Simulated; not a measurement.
# O3PbTi, PBEsol +U with spin-orbit coupling: a self-consistent calculation at fixed positions

Program: an electronic-structure code (development build), plane waves with its own PAW datasets. The cell is strained, with displaced atoms. It was generated, and needn't be a real material.

## Input

Lengths are in Å, energies in eV and positions fractional. Keys for the starting density, mixing and convergence are left out.

```yaml
crystal:
  lattice:
    - [3.89211604, -0.02119916, -0.11372421]
    - [-0.02119916, 4.045347, -0.0219101]
    - [-0.12045054, -0.02320599, 3.99409796]
  atoms:
    - { symbol: O, position: [0.49559756, 0.02508674, 0.59516575] }
    - { symbol: O, position: [0.98502057, 0.54415034, 0.62144511] }
    - { symbol: O, position: [0.51563551, 0.4943764, 0.13642796] }
    - { symbol: Pb, position: [0.98490445, 0.00754486, 0.99232886] }
    - { symbol: Ti, position: [0.48066871, 0.49851928, 0.53264688], spin: 1, spin_axis: [-0.03014, -0.00581, 0.99953] }
kpoints:
  mp_grid: { grid: [5, 5, 5], shift: [0.0, 0.0, 0.0] }
magnetization:
  noncollinear: true
  spin_orbit: true
scf:
  occupations: { method: fermi_dirac, width: 0.103 }
hamiltonian:
  pseudopotentials: { kind: paw_fr }
  xc: pbesol
  hubbard:
    projectors: all-electron-ortho-atomic
    sites: [{ species: Ti, l: d, u_eff: 1.01 }]
basis:
  ecutwfc: 420
```

## Result

- Free energy: -15951.5942 eV per cell, -3190.3188 eV per atom (its zero depends on the PAW datasets)
- Energy extrapolated to zero smearing: -15951.5942 eV per cell
- Valence electrons: 44
- k-points at the start of the run: 125
- Spin: spinor wavefunctions, with every site's spin moment under 0.01 μB

Electrons near each atom are the smooth valence density's integral over a sphere (radii in Å: O 0.95, Pb 1.40, Ti 1.40). The spheres may overlap, only waves up to 11 Å⁻¹ are summed, and the values aren't ionic charges.

| Atom | Electrons |
|---|---|
| O 1 | 5.66 |
| O 2 | 5.69 |
| O 3 | 5.83 |
| Pb 4 | 11.89 |
| Ti 5 | 12.62 |

Eigenvalues of the Hubbard occupation matrices (spin and orbital together):

- Ti 5 3d: 0.15 0.15 0.22 0.22 0.23 0.23 0.26 0.26 0.33 0.33

Long-wave Fourier components of the smooth valence density, as the integral over the cell of the density times exp(-iG·r), in electrons:

| h k l | d, Å | Re | Im |
|---|---|---|---|
| 0 1 0 | 4.045 | -4.20 | -0.14 |
| 0 0 1 | 3.989 | -3.68 | 4.71 |
| 1 0 0 | 3.887 | -4.29 | 0.67 |
| 1 0 -1 | 2.870 | 11.2 | -1.21 |
| 0 1 -1 | 2.857 | 11.0 | -2.40 |
| 0 1 1 | 2.824 | 9.85 | 1.03 |
| 1 -1 0 | 2.818 | 9.70 | -1.20 |
| 1 1 0 | 2.787 | 9.42 | 2.28 |
| 1 0 1 | 2.704 | 11.1 | 4.10 |
| 1 1 -1 | 2.341 | 8.98 | 4.42 |
| 1 -1 -1 | 2.341 | 6.87 | 7.14 |
| 1 -1 1 | 2.265 | 8.04 | -4.26 |
| 1 1 1 | 2.232 | 6.33 | -7.08 |
| 0 2 0 | 2.022 | 17.9 | -2.70 |

This state isn't known to be the ground state.
